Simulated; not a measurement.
# Al2Lu2Ge2Ga3, a composed functional: a self-consistent calculation at fixed positions

Program: an electronic-structure code (development build), plane waves with its own PAW datasets. The cell is a stack of two films. It was generated, and needn't be a real material.

## Input

Lengths are in Å, energies in eV and positions fractional. Keys for the starting density, mixing and convergence are left out.

```yaml
crystal:
  lattice:
    - [4.082432, 0.010235, 0.031821]
    - [-0.015373, -6.221479, -0.030673]
    - [0.057983, 0.037209, 7.534154]
  atoms:
    - { symbol: Al, position: [0.980944, 0.387962, 0.257119] }
    - { symbol: Al, position: [0.456302, 0.110804, 0.09253] }
    - { symbol: Lu, position: [0.451978, 0.758628, 0.417657] }
    - { symbol: Ge, position: [0.968963, 0.019407, 0.249959] }
    - { symbol: Ge, position: [0.46009, 0.508229, 0.085613] }
    - { symbol: Lu, position: [0.008021, 0.530213, 0.650541] }
    - { symbol: Ga, position: [0.037315, 0.025923, 0.657831] }
    - { symbol: Ga, position: [0.530049, 0.270386, 0.850744] }
    - { symbol: Ga, position: [0.506225, 0.778627, 0.849729] }
kpoints:
  mp_grid: { grid: [5, 3, 3], shift: [0.0, 0.5, 0.0] }
magnetization:
  spin_polarized: false
scf:
  occupations: { method: fermi_dirac, width: 0.0123 }
  lower_state_search: "off"
hamiltonian:
  pseudopotentials: { kind: paw }
  xc: { exchange: r2scan, correlation: pbe }
basis:
  ecutwfc: 500
```

## Result

- Free energy: -50535.8510 eV per cell, -5615.0946 eV per atom (its zero depends on the PAW datasets)
- Energy extrapolated to zero smearing: -50535.8495 eV per cell
- Valence electrons: 123
- k-points at the start of the run: 23
- Spin: not polarised

Electrons near each atom are the smooth valence density's integral over a sphere (radii in Å: Al 1.40, Lu 1.40, Ge 1.40, Ga 1.40). The spheres may overlap, only waves up to 11 Å⁻¹ are summed, and the values aren't ionic charges.

| Atom | Electrons |
|---|---|
| Al 1 | 2.27 |
| Al 2 | 2.61 |
| Lu 3 | 22.86 |
| Ge 4 | 13.28 |
| Ge 5 | 13.32 |
| Lu 6 | 22.90 |
| Ga 7 | 11.85 |
| Ga 8 | 12.33 |
| Ga 9 | 11.99 |

Long-wave Fourier components of the smooth valence density, as its integral over the cell times exp(-iG·r), in electrons:

| h k l | d, Å | Re | Im |
|---|---|---|---|
| 0 0 1 | 7.533 | -13.0 | 13.7 |
| 0 1 0 | 6.221 | -8.69 | 21.1 |
| 0 1 -1 | 4.820 | -9.58 | -7.10 |
| 0 1 1 | 4.774 | 2.43 | -32.8 |
| 1 0 0 | 4.082 | -9.42 | -7.77 |
| 0 0 2 | 3.767 | -12.9 | -2.20 |
| 1 0 1 | 3.612 | -23.2 | 16.2 |
| 1 0 -1 | 3.566 | -20.6 | -4.99 |
| 1 -1 0 | 3.421 | 1.92 | 19.9 |
| 1 1 0 | 3.405 | 16.0 | -14.8 |
| 0 1 -2 | 3.236 | 1.19 | -7.58 |
| 0 1 2 | 3.208 | -25.2 | 28.0 |
| 1 -1 1 | 3.136 | 32.7 | -29.0 |
| 1 1 1 | 3.112 | 2.89 | -6.10 |

This state isn't known to be the ground state.
